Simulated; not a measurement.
# PbO3Ni, PBE +U with spin-orbit coupling: a self-consistent calculation at fixed positions

Program: an electronic-structure code (development build), plane waves with its own PAW datasets. The cell is a known structure type with other elements put in, at an estimated volume. It was generated, and needn't be a real material.

## Input

Lengths are in Å, energies in eV and positions fractional. Keys for the starting density, mixing and convergence are left out.

```yaml
crystal:
  lattice:
    - [2.853965, 2.857356, 0.0]
    - [2.853965, -2.857356, 0.0]
    - [0.0, 0.0, -4.00621]
  atoms:
    - { symbol: Pb, position: [0.0, 0.0, 0.0] }
    - { symbol: O, position: [0.482, 0.038, 0.5] }
    - { symbol: O, position: [0.962, 0.518, 0.5] }
    - { symbol: O, position: [0.48, 0.52, 0.0] }
    - { symbol: Ni, position: [0.469, 0.531, 0.5], spin: 2, spin_axis: [0.70669, 0.70753, 0.0] }
kpoints:
  mp_grid: { grid: [5, 5, 5], shift: [0.0, 0.0, 0.0] }
magnetization:
  noncollinear: true
  spin_orbit: true
scf:
  occupations: { method: fermi_dirac }
hamiltonian:
  pseudopotentials: { kind: paw_fr }
  xc: pbe
  hubbard:
    projectors: all-electron-ortho-atomic
    sites: [{ species: Ni, l: d, u_eff: 4.59 }]
basis:
  ecutwfc: 420
```

## Result

- Free energy: -19480.7355 eV per cell, -3896.1471 eV per atom (its zero depends on the PAW datasets)
- Energy extrapolated to zero smearing: -19480.6693 eV per cell
- Valence electrons: 50
- k-points at the start of the run: 65
- Spin: spinor wavefunctions
- Total spin moment of the cell: about (0.0, 0.0, 0.0) μB

Electrons near each atom are the smooth valence density's integral over a sphere (radii in Å: Pb 1.40, O 0.95, Ni 1.38). The spheres may overlap, only waves up to 11 Å⁻¹ are summed, and the values aren't ionic charges. The spin moments are the program's own, under a smooth weight round each atom that overlaps its neighbours', so an atom can show some of a neighbour's spin and they needn't add up to the total.

| Atom | Electrons | Spin moment (x, y, z), μB |
|---|---|---|
| Pb 1 | 11.67 | -0.02, -0.02, 0.00 |
| O 2 | 5.50 | -0.23, -0.23, 0.00 |
| O 3 | 5.50 | -0.23, -0.23, 0.00 |
| O 4 | 5.51 | -0.23, -0.23, 0.00 |
| Ni 5 | 17.78 | 0.87, 0.87, 0.00 |

Eigenvalues of the Hubbard occupation matrices (spin and orbital together):

- Ni 5 3d: 0.21 0.21 0.89 0.90 0.99 0.99 0.99 1.00 1.00 1.00

Long-wave Fourier components of the smooth valence density, as the integral over the cell of the density times exp(-iG·r), in electrons:

| h k l | d, Å | Re | Im |
|---|---|---|---|
| 0 1 0 | 4.038 | -10.4 | 2.90 |
| 1 0 0 | 4.038 | -10.4 | -2.90 |
| 0 0 1 | 4.006 | -10.6 | 0.00 |
| 1 -1 0 | 2.857 | 15.2 | 3.08 |
| 1 1 0 | 2.854 | 15.9 | 0.00 |
| 0 1 1 | 2.844 | 15.6 | -1.46 |
| 0 1 -1 | 2.844 | 15.6 | -1.46 |
| 1 0 1 | 2.844 | 15.6 | 1.46 |
| 1 0 -1 | 2.844 | 15.6 | 1.46 |
| 1 -1 1 | 2.326 | 4.86 | -1.08 |
| 1 -1 -1 | 2.326 | 4.86 | -1.08 |
| 1 1 1 | 2.325 | 4.47 | 0.00 |
| 1 1 -1 | 2.325 | 4.47 | 0.00 |
| 0 2 0 | 2.019 | 22.5 | -6.79 |

This state isn't known to be the ground state.
